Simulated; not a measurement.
# Ni3In2Cl2O5, PBE: a self-consistent calculation at fixed positions

Program: an electronic-structure code (development build), plane waves with its own PAW datasets. The cell is a known structure type with other elements put in, then strained and with its atoms displaced. It was generated, and needn't be a real material.

## Input

Lengths are in Å, energies in eV and positions fractional. Keys for the starting density, mixing and convergence are left out.

```yaml
crystal:
  lattice:
    - [-0.045808, 3.737112, 0.065331]
    - [3.563113, -0.045808, 0.115142]
    - [1.419836, 1.653411, -11.288127]
  atoms:
    - { symbol: Ni, position: [0.504917, 0.510904, 0.995599] }
    - { symbol: Ni, position: [0.335078, 0.344055, 0.323629] }
    - { symbol: Ni, position: [0.652329, 0.664287, 0.677084] }
    - { symbol: In, position: [0.080667, 0.082093, 0.834623] }
    - { symbol: In, position: [0.918523, 0.929597, 0.16566] }
    - { symbol: Cl, position: [0.213737, 0.203034, 0.588818] }
    - { symbol: Cl, position: [0.803165, 0.788549, 0.409742] }
    - { symbol: O, position: [0.586817, 0.102811, 0.808868] }
    - { symbol: O, position: [0.081448, 0.579569, 0.814758] }
    - { symbol: O, position: [0.410155, 0.906434, 0.189551] }
    - { symbol: O, position: [0.909924, 0.405434, 0.184541] }
    - { symbol: O, position: [0.001747, 0.001099, 0.000646] }
kpoints:
  mp_grid: { grid: [5, 5, 2], shift: [0.0, 0.0, 0.0] }
magnetization:
  spin_polarized: false
scf:
  occupations: { method: fermi_dirac }
  lower_state_search: "off"
hamiltonian:
  pseudopotentials: { kind: paw }
  xc: pbe
basis:
  ecutwfc: 420
```

## Result

- Free energy: -33693.8581 eV per cell, -2807.8215 eV per atom (its zero depends on the PAW datasets)
- Energy extrapolated to zero smearing: -33693.4755 eV per cell
- Valence electrons: 124
- k-points at the start of the run: 26
- Spin: not polarised

Electrons near each atom are the smooth valence density's integral over a sphere (radii in Å: Ni 1.38, In 1.40, Cl 1.28, O 0.95). The spheres may overlap, only waves up to 11 Å⁻¹ are summed, and the values aren't ionic charges.

| Atom | Electrons |
|---|---|
| Ni 1 | 16.81 |
| Ni 2 | 16.93 |
| Ni 3 | 16.94 |
| In 4 | 13.53 |
| In 5 | 13.58 |
| Cl 6 | 6.17 |
| Cl 7 | 6.17 |
| O 8 | 5.78 |
| O 9 | 5.90 |
| O 10 | 5.77 |
| O 11 | 5.91 |
| O 12 | 5.80 |

Long-wave Fourier components of the smooth valence density, as its integral over the cell times exp(-iG·r), in electrons:

| h k l | d, Å | Re | Im |
|---|---|---|---|
| 0 0 1 | 11.356 | 18.1 | 0.46 |
| 0 0 2 | 5.678 | -19.2 | 0.89 |
| 0 0 3 | 3.785 | 13.5 | 0.84 |
| 1 0 0 | 3.706 | -7.68 | -0.18 |
| 1 0 1 | 3.664 | -6.93 | -0.56 |
| 0 1 0 | 3.549 | -8.00 | 0.25 |
| 0 1 1 | 3.481 | -7.51 | -0.08 |
| 1 0 -1 | 3.397 | 13.6 | 2.32 |
| 1 0 2 | 3.303 | 13.3 | 0.81 |
| 0 1 -1 | 3.300 | 12.8 | 0.65 |
| 0 1 2 | 3.144 | 12.2 | -0.78 |
| 1 0 -2 | 2.936 | -23.7 | 0.07 |
| 0 1 -2 | 2.890 | -23.8 | 3.08 |
| 0 0 4 | 2.839 | -1.06 | 1.42 |

This state isn't known to be the ground state.
